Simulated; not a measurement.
# Ge6Hg6Ir4, r2SCAN: a self-consistent calculation at fixed positions

Program: an electronic-structure code (development build), plane waves with its own PAW datasets. The cell is a known structure type with other elements put in, at an estimated volume. It was generated, and needn't be a real material.

## Input

Lengths are in Å, energies in eV and positions fractional. Keys for the starting density, mixing and convergence are left out.

```yaml
crystal:
  lattice:
    - [4.360379, 0.0, 0.0]
    - [2.18019, -5.209452, 0.0]
    - [0.0, 0.0, -14.301839]
  atoms:
    - { symbol: Ge, position: [0.848, 0.304, 0.75] }
    - { symbol: Ge, position: [0.152, 0.696, 0.25] }
    - { symbol: Hg, position: [0.41515, 0.1697, 0.88946] }
    - { symbol: Hg, position: [0.58485, 0.8303, 0.38946] }
    - { symbol: Hg, position: [0.58485, 0.8303, 0.11054] }
    - { symbol: Hg, position: [0.41515, 0.1697, 0.61054] }
    - { symbol: Ir, position: [0.70089, 0.59822, 0.898] }
    - { symbol: Ir, position: [0.29911, 0.40178, 0.398] }
    - { symbol: Ir, position: [0.29911, 0.40178, 0.102] }
    - { symbol: Ir, position: [0.70089, 0.59822, 0.602] }
    - { symbol: Ge, position: [0.122, 0.756, 0.96474] }
    - { symbol: Ge, position: [0.878, 0.244, 0.46474] }
    - { symbol: Ge, position: [0.878, 0.244, 0.03526] }
    - { symbol: Ge, position: [0.122, 0.756, 0.53526] }
    - { symbol: Hg, position: [0.14125, 0.7175, 0.75] }
    - { symbol: Hg, position: [0.85875, 0.2825, 0.25] }
kpoints:
  mp_grid: { grid: [5, 4, 2], shift: [0.0, 0.0, 0.5] }
magnetization:
  spin_polarized: false
scf:
  occupations: { method: fermi_dirac }
  lower_state_search: "off"
hamiltonian:
  pseudopotentials: { kind: paw }
  xc: r2scan
basis:
  ecutwfc: 500
```

## Result

- Free energy: -156576.0080 eV per cell, -9786.0005 eV per atom (its zero depends on the PAW datasets)
- Energy extrapolated to zero smearing: -156575.8927 eV per cell
- Valence electrons: 272
- k-points at the start of the run: 11
- Spin: not polarised

Electrons near each atom are the smooth valence density's integral over a sphere (radii in Å: Ge 1.40, Hg 1.40, Ir 1.40). The spheres may overlap, only waves up to 11 Å⁻¹ are summed, and the values aren't ionic charges.

| Atom | Electrons |
|---|---|
| Ge 1 | 12.81 |
| Ge 2 | 12.81 |
| Hg 3 | 18.56 |
| Hg 4 | 18.56 |
| Hg 5 | 18.56 |
| Hg 6 | 18.56 |
| Ir 7 | 15.94 |
| Ir 8 | 15.94 |
| Ir 9 | 15.94 |
| Ir 10 | 15.94 |
| Ge 11 | 12.99 |
| Ge 12 | 12.99 |
| Ge 13 | 12.99 |
| Ge 14 | 12.99 |
| Hg 15 | 18.53 |
| Hg 16 | 18.53 |

Long-wave Fourier components of the smooth valence density, as its integral over the cell times exp(-iG·r), in electrons:

| h k l | d, Å | Re | Im |
|---|---|---|---|
| 0 0 2 | 7.151 | 15.1 | 0.00 |
| 0 1 0 | 5.210 | -26.4 | 0.00 |
| 0 1 1 | 4.895 | -2.50 | 0.00 |
| 0 1 -1 | 4.895 | 2.50 | 0.00 |
| 0 1 2 | 4.211 | 8.69 | 0.00 |
| 0 1 -2 | 4.211 | 8.69 | 0.00 |
| 1 1 0 | 4.022 | -3.55 | 0.00 |
| 1 0 0 | 4.022 | -3.55 | 0.00 |
| 1 1 1 | 3.872 | -3.29 | 0.00 |
| 1 1 -1 | 3.872 | 3.29 | 0.00 |
| 1 0 1 | 3.872 | 3.29 | 0.00 |
| 1 0 -1 | 3.872 | -3.29 | 0.00 |
| 0 0 4 | 3.575 | -15.7 | 0.00 |
| 1 0 2 | 3.506 | -15.2 | 0.00 |

This state isn't known to be the ground state.
